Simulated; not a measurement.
# S2Na2Rb2, r2SCAN: a self-consistent calculation at fixed positions

Program: an electronic-structure code (development build), plane waves with its own PAW datasets. The cell is a known structure type with other elements put in, then strained and with its atoms displaced. It was generated, and needn't be a real material.

## Input

Lengths are in Å, energies in eV and positions fractional. Keys for the starting density, mixing and convergence are left out.

```yaml
crystal:
  lattice:
    - [4.89319, -0.02607, -0.071269]
    - [-0.02607, 4.843414, 0.051084]
    - [-0.116136, 0.083243, 7.983378]
  atoms:
    - { symbol: S, position: [0.238181, 0.22935, 0.191175] }
    - { symbol: S, position: [0.749854, 0.784688, 0.781916] }
    - { symbol: Na, position: [0.734249, 0.266142, 0.01869] }
    - { symbol: Na, position: [0.270878, 0.731366, 0.012105] }
    - { symbol: Rb, position: [0.219411, 0.271491, 0.641831] }
    - { symbol: Rb, position: [0.741885, 0.715512, 0.356017] }
kpoints:
  mp_grid: { grid: [4, 4, 3], shift: [0.5, 0.5, 0.0] }
magnetization:
  spin_polarized: false
scf:
  occupations: { method: methfessel_paxton, width: 0.0641 }
  lower_state_search: "off"
hamiltonian:
  pseudopotentials: { kind: paw }
  xc: r2scan
basis:
  ecutwfc: 500
```

## Result

- Free energy: -11352.1398 eV per cell, -1892.0233 eV per atom (its zero depends on the PAW datasets)
- Energy extrapolated to zero smearing: -11352.1398 eV per cell
- Valence electrons: 48
- k-points at the start of the run: 24
- Spin: not polarised

Electrons near each atom are the smooth valence density's integral over a sphere (radii in Å: S 1.32, Na 1.40, Rb 1.40). The spheres may overlap, only waves up to 11 Å⁻¹ are summed, and the values aren't ionic charges.

| Atom | Electrons |
|---|---|
| S 1 | 5.26 |
| S 2 | 5.20 |
| Na 3 | 8.26 |
| Na 4 | 8.26 |
| Rb 5 | 7.45 |
| Rb 6 | 7.45 |

Long-wave Fourier components of the smooth valence density, as the integral over the cell of the density times exp(-iG·r), in electrons:

| h k l | d, Å | Re | Im |
|---|---|---|---|
| 0 0 1 | 7.979 | 10.2 | -1.35 |
| 1 0 0 | 4.891 | -0.53 | 0.13 |
| 0 1 0 | 4.842 | -2.25 | -0.19 |
| 1 0 -1 | 4.225 | -3.22 | -1.64 |
| 0 1 1 | 4.178 | 0.63 | 0.35 |
| 1 0 1 | 4.117 | -0.91 | 0.27 |
| 0 1 -1 | 4.102 | -0.61 | -1.44 |
| 0 0 2 | 3.990 | 5.13 | -4.01 |
| 1 -1 0 | 3.459 | 2.47 | 1.64 |
| 1 1 0 | 3.424 | -2.05 | -1.63 |
| 1 -1 -1 | 3.215 | -14.6 | -1.23 |
| 1 1 -1 | 3.153 | 19.3 | 2.18 |
| 1 1 1 | 3.140 | 15.5 | -0.80 |
| 1 0 -2 | 3.136 | 9.25 | 0.16 |

This state isn't known to be the ground state.
